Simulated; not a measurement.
# S2Si2Hf2, r2SCAN: a self-consistent calculation at fixed positions

Program: an electronic-structure code (development build), plane waves with its own PAW datasets. The cell is a known structure type with other elements put in, at an estimated volume. It was generated, and needn't be a real material.

## Input

Lengths are in Å, energies in eV and positions fractional. Keys for the starting density, mixing and convergence are left out.

```yaml
crystal:
  lattice:
    - [3.597956, 0.0, 0.0]
    - [0.0, 3.597956, 0.0]
    - [0.0, 0.0, 7.995457]
  atoms:
    - { symbol: S, position: [0.0, 0.5, 0.618] }
    - { symbol: S, position: [0.5, 0.0, 0.382] }
    - { symbol: Si, position: [0.0, 0.0, 0.0] }
    - { symbol: Si, position: [0.5, 0.5, 0.0] }
    - { symbol: Hf, position: [0.0, 0.5, 0.267] }
    - { symbol: Hf, position: [0.5, 0.0, 0.733] }
kpoints:
  mp_grid: { grid: [5, 5, 3], shift: [0.0, 0.0, 0.0] }
magnetization:
  spin_polarized: false
scf:
  occupations: { method: fermi_dirac }
  lower_state_search: "off"
hamiltonian:
  pseudopotentials: { kind: paw }
  xc: r2scan
basis:
  ecutwfc: 500
```

## Result

- Free energy: -34563.3165 eV per cell, -5760.5527 eV per atom (its zero depends on the PAW datasets)
- Energy extrapolated to zero smearing: -34563.2853 eV per cell
- Valence electrons: 72
- k-points at the start of the run: 12
- Spin: not polarised

Electrons near each atom are the smooth valence density's integral over a sphere (radii in Å: S 1.32, Si 1.40, Hf 1.40). The spheres may overlap, only waves up to 11 Å⁻¹ are summed, and the values aren't ionic charges.

| Atom | Electrons |
|---|---|
| S 1 | 5.48 |
| S 2 | 5.48 |
| Si 3 | 3.62 |
| Si 4 | 3.62 |
| Hf 5 | 23.94 |
| Hf 6 | 23.94 |

Long-wave Fourier components of the smooth valence density, as its integral over the cell times exp(-iG·r), in electrons:

| h k l | d, Å | Re | Im |
|---|---|---|---|
| 0 0 1 | 7.995 | -6.28 | 0.00 |
| 0 0 2 | 3.998 | -35.0 | 0.00 |
| 0 1 1 | 3.281 | 0.00 | 32.4 |
| 0 1 -1 | 3.281 | 0.00 | -32.4 |
| 1 0 1 | 3.281 | 0.00 | -32.4 |
| 1 0 -1 | 3.281 | 0.00 | 32.4 |
| 0 1 2 | 2.674 | 0.00 | -2.44 |
| 0 1 -2 | 2.674 | 0.00 | 2.44 |
| 1 0 2 | 2.674 | 0.00 | 2.44 |
| 1 0 -2 | 2.674 | 0.00 | -2.44 |
| 0 0 3 | 2.665 | 13.7 | 0.00 |
| 1 1 0 | 2.544 | -33.3 | 0.00 |
| 1 -1 0 | 2.544 | -33.3 | 0.00 |
| 1 1 1 | 2.424 | 6.53 | 0.00 |

This state isn't known to be the ground state.
